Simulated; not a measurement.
# CoNaF2, a composed functional: a self-consistent calculation at fixed positions

Program: an electronic-structure code (development build), plane waves with its own PAW datasets. The cell is a known structure type with other elements put in, at an estimated volume. It was generated, and needn't be a real material.

## Input

Lengths are in Å, energies in eV and positions fractional. Keys for the starting density, mixing and convergence are left out.

```yaml
crystal:
  lattice:
    - [1.544143, 2.674533, 0.0]
    - [-1.544143, 2.674533, 0.0]
    - [0.0, -1.783018, 5.624918]
  atoms:
    - { symbol: Co, position: [0.5, 0.5, 0.5], spin: 3.0 }
    - { symbol: Na, position: [0.0, 0.0, 0.0] }
    - { symbol: F, position: [0.235, 0.235, 0.705] }
    - { symbol: F, position: [0.765, 0.765, 0.295] }
kpoints:
  mp_grid: { grid: [4, 4, 2], shift: [0, 0, 0] }
magnetization:
  spin_polarized: true
scf:
  occupations: { method: fermi_dirac }
hamiltonian:
  pseudopotentials: { kind: paw }
  xc:
    exchange: hjs_pbesol
    correlation: pbesol
    exx: { coeff: 0.28, omega: 0.276 }
basis:
  ecutwfc: 420
```

## Result

The hybrid ran on the mesh above. Its free energy and density were then corrected to a 7×7×3 mesh, by adding the change that a PBEsol run showed between the two meshes.

- Free energy: -8188.6422 eV per cell, -2047.1605 eV per atom (its zero depends on the PAW datasets)
- Valence electrons: 40
- k-points at the start of the run: 14
- Spin: collinear
- Total spin moment of the cell: about 2.1 μB

Electrons near each atom are the smooth valence density's integral over a sphere (radii in Å: Co 1.39, Na 1.40, F 0.96). The spheres may overlap, only waves up to 11 Å⁻¹ are summed, and the values aren't ionic charges. The spin moments are the program's own, from other spheres that don't overlap.

| Atom | Electrons | Spin moment, μB |
|---|---|---|
| Co 1 | 16.55 | 1.91 |
| Na 2 | 8.34 | 0.00 |
| F 3 | 6.77 | 0.04 |
| F 4 | 6.77 | 0.04 |

Long-wave Fourier components of the smooth valence density, as its integral over the cell times exp(-iG·r), in electrons:

| h k l | d, Å | Re | Im |
|---|---|---|---|
| 0 0 1 | 5.625 | -11.2 | 0.00 |
| 0 0 2 | 2.812 | 9.66 | 0.00 |
| 1 1 -1 | 2.642 | -4.62 | 0.00 |
| 0 1 0 | 2.642 | -4.62 | 0.00 |
| 1 0 0 | 2.642 | -4.62 | 0.00 |
| 1 1 0 | 2.550 | 8.07 | 0.00 |
| 0 1 -1 | 2.550 | 8.07 | 0.00 |
| 1 0 -1 | 2.550 | 8.07 | 0.00 |
| 1 1 -2 | 2.259 | 24.9 | 0.00 |
| 0 1 1 | 2.259 | 24.9 | 0.00 |
| 1 0 1 | 2.259 | 24.9 | 0.00 |
| 0 1 -2 | 2.096 | -0.90 | 0.00 |
| 1 1 1 | 2.096 | -0.90 | 0.00 |
| 1 0 -2 | 2.096 | -0.90 | 0.00 |

This state isn't known to be the ground state.
